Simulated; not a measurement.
# Sb4Tm12Fe2, a composed functional: a self-consistent calculation at fixed positions

Program: an electronic-structure code (development build), plane waves with its own PAW datasets. The cell is strained, with displaced atoms. It was generated, and needn't be a real material.

## Input

Lengths are in Å, energies in eV and positions fractional. Keys for the starting density, mixing and convergence are left out.

```yaml
crystal:
  lattice:
    - [7.985557, -0.071979, 0.072845]
    - [-4.017639, 7.07099, 4.135076]
    - [0.074949, 0.077416, 8.212673]
  atoms:
    - { symbol: Sb, position: [0.33388, 0.660873, 0.178715] }
    - { symbol: Sb, position: [0.353061, 0.680487, 0.629182] }
    - { symbol: Sb, position: [0.65614, 0.318426, 0.348471] }
    - { symbol: Sb, position: [0.689307, 0.329638, 0.819064] }
    - { symbol: Tm, position: [0.230212, 0.041931, 0.965168] }
    - { symbol: Tm, position: [0.254977, 0.010137, 0.485081] }
    - { symbol: Tm, position: [0.751584, 0.753413, 0.139694] }
    - { symbol: Tm, position: [0.762772, 0.777062, 0.622719] }
    - { symbol: Tm, position: [0.993124, 0.255323, 0.371902] }
    - { symbol: Tm, position: [0.004166, 0.241689, 0.865642] }
    - { symbol: Tm, position: [0.578787, 0.993754, 0.215958] }
    - { symbol: Tm, position: [0.594288, 0.004756, 0.753925] }
    - { symbol: Tm, position: [0.432174, 0.403179, 0.040379] }
    - { symbol: Tm, position: [0.421157, 0.399833, 0.566237] }
    - { symbol: Tm, position: [0.989673, 0.591937, 0.450222] }
    - { symbol: Tm, position: [0.995761, 0.560228, 0.944021] }
    - { symbol: Fe, position: [0.977926, 0.992125, 0.241954] }
    - { symbol: Fe, position: [0.038775, 0.034208, 0.740943] }
kpoints:
  mp_grid: { grid: [3, 3, 3], shift: [0.5, 0.0, 0.0] }
magnetization:
  spin_polarized: false
scf:
  occupations: { method: fermi_dirac }
  lower_state_search: "off"
hamiltonian:
  pseudopotentials: { kind: paw }
  xc: { exchange: { pbe: 0.39, rpw86: 0.61 }, correlation: pbesol }
basis:
  ecutwfc: 420
```

## Result

- Free energy: -190706.4601 eV per cell, -10594.8033 eV per atom (its zero depends on the PAW datasets)
- Energy extrapolated to zero smearing: -190704.3220 eV per cell
- Valence electrons: 368
- k-points at the start of the run: 14
- Spin: not polarised

Electrons near each atom are the smooth valence density's integral over a sphere (radii in Å: Sb 1.40, Tm 1.40, Fe 1.40). The spheres may overlap, only waves up to 11 Å⁻¹ are summed, and the values aren't ionic charges.

| Atom | Electrons |
|---|---|
| Sb 1 | 13.34 |
| Sb 2 | 13.37 |
| Sb 3 | 13.40 |
| Sb 4 | 13.45 |
| Tm 5 | 21.16 |
| Tm 6 | 20.97 |
| Tm 7 | 21.00 |
| Tm 8 | 20.97 |
| Tm 9 | 20.96 |
| Tm 10 | 21.09 |
| Tm 11 | 20.95 |
| Tm 12 | 20.91 |
| Tm 13 | 20.89 |
| Tm 14 | 20.97 |
| Tm 15 | 20.91 |
| Tm 16 | 20.88 |
| Fe 17 | 15.60 |
| Fe 18 | 15.72 |

Long-wave Fourier components of the smooth valence density, as its integral over the cell times exp(-iG·r), in electrons:

| h k l | d, Å | Re | Im |
|---|---|---|---|
| 0 1 1 | 7.140 | 15.3 | -6.55 |
| 0 0 1 | 7.023 | -2.50 | 5.01 |
| 0 1 0 | 6.995 | 21.3 | -15.0 |
| 1 -1 0 | 6.989 | 22.1 | 0.89 |
| 1 0 0 | 6.880 | 16.5 | 5.17 |
| 1 0 1 | 5.777 | 6.11 | 4.03 |
| 1 -1 -1 | 5.672 | 1.26 | 1.80 |
| 1 -2 -1 | 4.463 | 10.9 | 3.14 |
| 1 1 1 | 4.455 | 1.27 | -1.47 |
| 1 -1 1 | 4.454 | 6.37 | 7.63 |
| 1 0 -1 | 4.350 | -5.77 | -0.58 |
| 0 1 2 | 4.105 | 19.1 | -5.97 |
| 0 2 1 | 4.088 | 15.7 | -1.38 |
| 1 -2 0 | 4.059 | 14.4 | 5.88 |

This state isn't known to be the ground state.
